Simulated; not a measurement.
# InNEu3, a composed functional: a self-consistent calculation at fixed positions

Program: an electronic-structure code (development build), plane waves with its own PAW datasets. The cell is a known structure type with other elements put in, then strained and with its atoms displaced. It was generated, and needn't be a real material.

## Input

Lengths are in Å, energies in eV and positions fractional. Keys for the starting density, mixing and convergence are left out.

```yaml
crystal:
  lattice:
    - [4.989402, -0.021564, 0.016211]
    - [-0.021564, 5.079472, 0.009823]
    - [0.016211, 0.009823, 5.123719]
  atoms:
    - { symbol: In, position: [0.992814, 0.000542, 0.016473] }
    - { symbol: "N", position: [0.510019, 0.496822, 0.518925] }
    - { symbol: Eu, position: [0.503561, 0.492276, 0.002027] }
    - { symbol: Eu, position: [0.043651, 0.509068, 0.504924] }
    - { symbol: Eu, position: [0.520542, 0.039833, 0.519254] }
kpoints:
  mp_grid: { grid: [4, 4, 4], shift: [0.0, 0.0, 0.5] }
magnetization:
  spin_polarized: false
scf:
  occupations: { method: fermi_dirac }
  lower_state_search: standard
hamiltonian:
  pseudopotentials: { kind: paw }
  xc: { exchange: r2scan, correlation: pbe }
basis:
  ecutwfc: 500
```

## Result

- Free energy: -32316.3876 eV per cell, -6463.2775 eV per atom (its zero depends on the PAW datasets)
- Energy extrapolated to zero smearing: -32316.2419 eV per cell
- Valence electrons: 69
- k-points at the start of the run: 32
- Spin: not polarised

Electrons near each atom are the smooth valence density's integral over a sphere (radii in Å: In 1.40, N 1.02, Eu 1.40). The spheres may overlap, only waves up to 11 Å⁻¹ are summed, and the values aren't ionic charges.

| Atom | Electrons |
|---|---|
| In 1 | 11.45 |
| N 2 | 4.85 |
| Eu 3 | 14.68 |
| Eu 4 | 14.72 |
| Eu 5 | 14.72 |

Long-wave Fourier components of the smooth valence density, as its integral over the cell times exp(-iG·r), in electrons:

| h k l | d, Å | Re | Im |
|---|---|---|---|
| 0 0 1 | 5.124 | -7.19 | 1.31 |
| 0 1 0 | 5.079 | -7.62 | -3.37 |
| 1 0 0 | 4.989 | -7.58 | -0.86 |
| 0 1 1 | 3.614 | 2.42 | 1.33 |
| 0 1 -1 | 3.600 | 1.78 | 1.94 |
| 1 0 1 | 3.586 | 1.86 | -0.24 |
| 1 -1 0 | 3.575 | 2.03 | 0.36 |
| 1 0 -1 | 3.563 | 1.96 | 4.20 |
| 1 1 0 | 3.544 | 3.09 | 8.09 |
| 1 -1 1 | 2.934 | 31.7 | -2.77 |
| 1 -1 -1 | 2.929 | 31.4 | 0.95 |
| 1 1 1 | 2.925 | 30.2 | -7.57 |
| 1 1 -1 | 2.905 | 30.9 | -3.98 |
| 0 0 2 | 2.562 | 33.7 | -4.74 |

This state isn't known to be the ground state.
